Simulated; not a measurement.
# Th2Bi4, PBE: a self-consistent calculation at fixed positions

Program: an electronic-structure code (development build), plane waves with its own PAW datasets. The cell is a crystal's, with a point defect. It was generated, and needn't be a real material.

## Input

Lengths are in Å, energies in eV and positions fractional. Keys for the starting density, mixing and convergence are left out.

```yaml
crystal:
  lattice:
    - [4.61807, 0.00084, 0.000122]
    - [0.00084, 4.621568, -0.002448]
    - [0.000252, -0.005068, 9.558194]
  atoms:
    - { symbol: Th, position: [0.974928, 0.000873, 0.003455] }
    - { symbol: Bi, position: [0.460616, 0.521126, 0.995167] }
    - { symbol: Bi, position: [0.514876, 0.999858, 0.637604] }
    - { symbol: Bi, position: [0.024087, 0.471313, 0.39024] }
    - { symbol: Bi, position: [0.479016, 0.969847, 0.286277] }
    - { symbol: Th, position: [0.008053, 0.483066, 0.718782] }
kpoints:
  mp_grid: { grid: [4, 4, 2], shift: [0.5, 0.0, 0.0] }
magnetization:
  spin_polarized: false
scf:
  occupations: { method: fermi_dirac }
  lower_state_search: "off"
hamiltonian:
  pseudopotentials: { kind: paw }
  xc: pbe
basis:
  ecutwfc: 420
```

## Result

- Free energy: -76054.7188 eV per cell, -12675.7865 eV per atom (its zero depends on the PAW datasets)
- Energy extrapolated to zero smearing: -76054.6367 eV per cell
- Valence electrons: 84
- k-points at the start of the run: 16
- Spin: not polarised

Electrons near each atom are the smooth valence density's integral over a sphere (radii in Å: Th 1.40, Bi 1.40). The spheres may overlap, only waves up to 11 Å⁻¹ are summed, and the values aren't ionic charges.

| Atom | Electrons |
|---|---|
| Th 1 | 8.52 |
| Bi 2 | 13.01 |
| Bi 3 | 12.89 |
| Bi 4 | 12.79 |
| Bi 5 | 12.77 |
| Th 6 | 8.54 |

Long-wave Fourier components of the smooth valence density, as the integral over the cell of the density times exp(-iG·r), in electrons:

| h k l | d, Å | Re | Im |
|---|---|---|---|
| 0 0 1 | 9.558 | -0.53 | -1.25 |
| 0 0 2 | 4.779 | 2.05 | 2.49 |
| 0 1 0 | 4.622 | 0.07 | 0.79 |
| 1 0 0 | 4.618 | -7.87 | -4.11 |
| 0 1 -1 | 4.162 | -5.39 | 4.51 |
| 0 1 1 | 4.159 | -2.71 | 0.46 |
| 1 0 1 | 4.158 | -6.70 | 0.70 |
| 1 0 -1 | 4.158 | -1.37 | -1.98 |
| 0 1 -2 | 3.324 | -11.3 | 12.2 |
| 1 0 2 | 3.321 | 5.21 | 10.3 |
| 1 0 -2 | 3.321 | -0.17 | -11.5 |
| 0 1 2 | 3.321 | -10.2 | -12.5 |
| 1 1 0 | 3.267 | -16.8 | -0.77 |
| 1 -1 0 | 3.266 | -17.3 | 8.70 |

This state isn't known to be the ground state.
